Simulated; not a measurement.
# K2InCl5I, a composed functional: a self-consistent calculation at fixed positions

Program: an electronic-structure code (development build), plane waves with its own PAW datasets. The cell is a crystal's, with a point defect. It was generated, and needn't be a real material.

## Input

Lengths are in Å, energies in eV and positions fractional. Keys for the starting density, mixing and convergence are left out.

```yaml
crystal:
  lattice:
    - [0.048311, 4.892233, 5.237394]
    - [5.283875, -0.111253, 5.396958]
    - [5.053399, 4.82132, 0.119224]
  atoms:
    - { symbol: K, position: [0.237148, 0.253124, 0.274965] }
    - { symbol: K, position: [0.750437, 0.781887, 0.749848] }
    - { symbol: In, position: [0.026038, 0.993582, 0.993361] }
    - { symbol: Cl, position: [0.731509, 0.2816, 0.254386] }
    - { symbol: Cl, position: [0.262475, 0.758465, 0.245494] }
    - { symbol: Cl, position: [0.223374, 0.783396, 0.738175] }
    - { symbol: I, position: [0.771031, 0.276995, 0.703927] }
    - { symbol: Cl, position: [0.272188, 0.243912, 0.741041] }
    - { symbol: Cl, position: [0.744257, 0.786507, 0.246909] }
kpoints:
  mp_grid: { grid: [3, 3, 3], shift: [0.5, 0.5, 0.5] }
magnetization:
  spin_polarized: false
scf:
  occupations: { method: methfessel_paxton, width: 0.0508 }
  lower_state_search: "off"
hamiltonian:
  pseudopotentials: { kind: paw }
  xc: { exchange: r2scan, correlation: pbe }
basis:
  ecutwfc: 500
```

## Result

- Free energy: -21655.2852 eV per cell, -2406.1428 eV per atom (its zero depends on the PAW datasets)
- Energy extrapolated to zero smearing: -21655.2846 eV per cell
- Valence electrons: 83
- k-points at the start of the run: 14
- Spin: not polarised

Electrons near each atom are the smooth valence density's integral over a sphere (radii in Å: K 1.40, In 1.40, Cl 1.28, I 1.40). The spheres may overlap, only waves up to 11 Å⁻¹ are summed, and the values aren't ionic charges.

| Atom | Electrons |
|---|---|
| K 1 | 7.80 |
| K 2 | 7.79 |
| In 3 | 11.41 |
| Cl 4 | 6.14 |
| Cl 5 | 6.25 |
| Cl 6 | 6.27 |
| I 7 | 15.07 |
| Cl 8 | 6.21 |
| Cl 9 | 6.22 |

Long-wave Fourier components of the smooth valence density, as its integral over the cell times exp(-iG·r), in electrons:

| h k l | d, Å | Re | Im |
|---|---|---|---|
| 0 1 0 | 6.077 | 11.8 | -8.30 |
| 1 1 1 | 5.897 | 9.50 | 7.80 |
| 1 0 0 | 5.841 | 12.0 | 6.77 |
| 0 0 1 | 5.727 | 4.79 | 8.43 |
| 1 1 0 | 5.252 | 15.4 | -4.23 |
| 0 1 1 | 5.136 | 16.0 | 6.38 |
| 1 0 1 | 4.910 | -0.83 | -0.85 |
| 1 2 1 | 3.774 | 18.8 | -2.21 |
| 1 -1 0 | 3.615 | 4.16 | -2.92 |
| 0 1 -1 | 3.598 | 4.99 | 4.30 |
| 1 0 -1 | 3.578 | 17.2 | -5.82 |
| 2 1 1 | 3.575 | 3.90 | 1.45 |
| 1 1 2 | 3.487 | 4.08 | -6.13 |
| 1 2 0 | 3.205 | -0.05 | -5.53 |

This state isn't known to be the ground state.
